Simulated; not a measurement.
# Ba8Bi4Sb8, r2SCAN: a self-consistent calculation at fixed positions

Program: an electronic-structure code (development build), plane waves with its own PAW datasets. The cell is a crystal's, with a point defect. It was generated, and needn't be a real material.

## Input

Lengths are in Å, energies in eV and positions fractional. Keys for the starting density, mixing and convergence are left out.

```yaml
crystal:
  lattice:
    - [-5.055706, 0.292017, 10.228368]
    - [9.730613, -0.080636, -0.18473]
    - [-0.06454, 8.126759, 0.195456]
  atoms:
    - { symbol: Ba, position: [0.010344, 0.040023, 0.980942] }
    - { symbol: Bi, position: [0.986296, 0.486122, 0.005434] }
    - { symbol: Bi, position: [0.495048, 0.987853, 0.525765] }
    - { symbol: Bi, position: [0.499691, 0.496498, 0.518934] }
    - { symbol: Ba, position: [0.237156, 0.130781, 0.512068] }
    - { symbol: Ba, position: [0.230377, 0.601357, 0.504744] }
    - { symbol: Ba, position: [0.721075, 0.105006, 0.992065] }
    - { symbol: Ba, position: [0.716373, 0.603243, 0.996601] }
    - { symbol: Ba, position: [0.269459, 0.389286, 0.999336] }
    - { symbol: Bi, position: [0.278952, 0.88898, 0.011293] }
    - { symbol: Ba, position: [0.771632, 0.384864, 0.495176] }
    - { symbol: Ba, position: [0.777357, 0.898508, 0.502747] }
    - { symbol: Sb, position: [0.012879, 0.237576, 0.699066] }
    - { symbol: Sb, position: [0.977891, 0.73128, 0.692786] }
    - { symbol: Sb, position: [0.486701, 0.248046, 0.217794] }
    - { symbol: Sb, position: [0.489308, 0.748962, 0.202638] }
    - { symbol: Sb, position: [0.006195, 0.266099, 0.283383] }
    - { symbol: Sb, position: [4.3e-05, 0.756783, 0.304408] }
    - { symbol: Sb, position: [0.505885, 0.267683, 0.801813] }
    - { symbol: Sb, position: [0.510845, 0.757795, 0.813017] }
kpoints:
  mp_grid: { grid: [2, 2, 3], shift: [0.0, 0.5, 0.5] }
magnetization:
  spin_polarized: false
scf:
  occupations: { method: gaussian, width: 0.0743 }
  lower_state_search: "off"
hamiltonian:
  pseudopotentials: { kind: paw }
  xc: r2scan
basis:
  ecutwfc: 500
```

## Result

- Free energy: -149368.0349 eV per cell, -7468.4017 eV per atom (its zero depends on the PAW datasets)
- Energy extrapolated to zero smearing: -149368.0303 eV per cell
- Valence electrons: 260
- k-points at the start of the run: 6
- Spin: not polarised

Electrons near each atom are the smooth valence density's integral over a sphere (radii in Å: Ba 1.40, Bi 1.40, Sb 1.40). The spheres may overlap, only waves up to 11 Å⁻¹ are summed, and the values aren't ionic charges.

| Atom | Electrons |
|---|---|
| Ba 1 | 7.46 |
| Bi 2 | 12.74 |
| Bi 3 | 12.78 |
| Bi 4 | 12.83 |
| Ba 5 | 7.35 |
| Ba 6 | 7.33 |
| Ba 7 | 7.34 |
| Ba 8 | 7.34 |
| Ba 9 | 7.36 |
| Bi 10 | 12.59 |
| Ba 11 | 7.33 |
| Ba 12 | 7.33 |
| Sb 13 | 13.21 |
| Sb 14 | 13.06 |
| Sb 15 | 13.02 |
| Sb 16 | 13.02 |
| Sb 17 | 13.14 |
| Sb 18 | 13.01 |
| Sb 19 | 13.03 |
| Sb 20 | 13.05 |

Long-wave Fourier components of the smooth valence density, as its integral over the cell times exp(-iG·r), in electrons:

| h k l | d, Å | Re | Im |
|---|---|---|---|
| 1 0 0 | 10.122 | -7.85 | -5.59 |
| 1 -1 0 | 8.896 | -5.41 | 0.26 |
| 0 1 0 | 8.641 | -4.35 | -1.04 |
| 0 0 1 | 8.119 | -0.20 | 3.41 |
| 1 0 1 | 6.488 | -0.81 | -7.06 |
| 1 0 -1 | 6.189 | 8.60 | -1.71 |
| 1 -1 1 | 6.104 | -11.2 | 6.75 |
| 0 1 1 | 5.939 | -0.44 | 2.26 |
| 1 -1 -1 | 5.895 | -10.1 | -4.01 |
| 0 1 -1 | 5.895 | -1.49 | -0.04 |
| 2 -1 0 | 5.643 | -3.51 | 4.48 |
| 1 1 0 | 5.450 | -7.68 | -9.28 |
| 2 0 0 | 5.061 | 84.3 | 5.46 |
| 1 -2 0 | 4.862 | -11.0 | 9.55 |

This state isn't known to be the ground state.
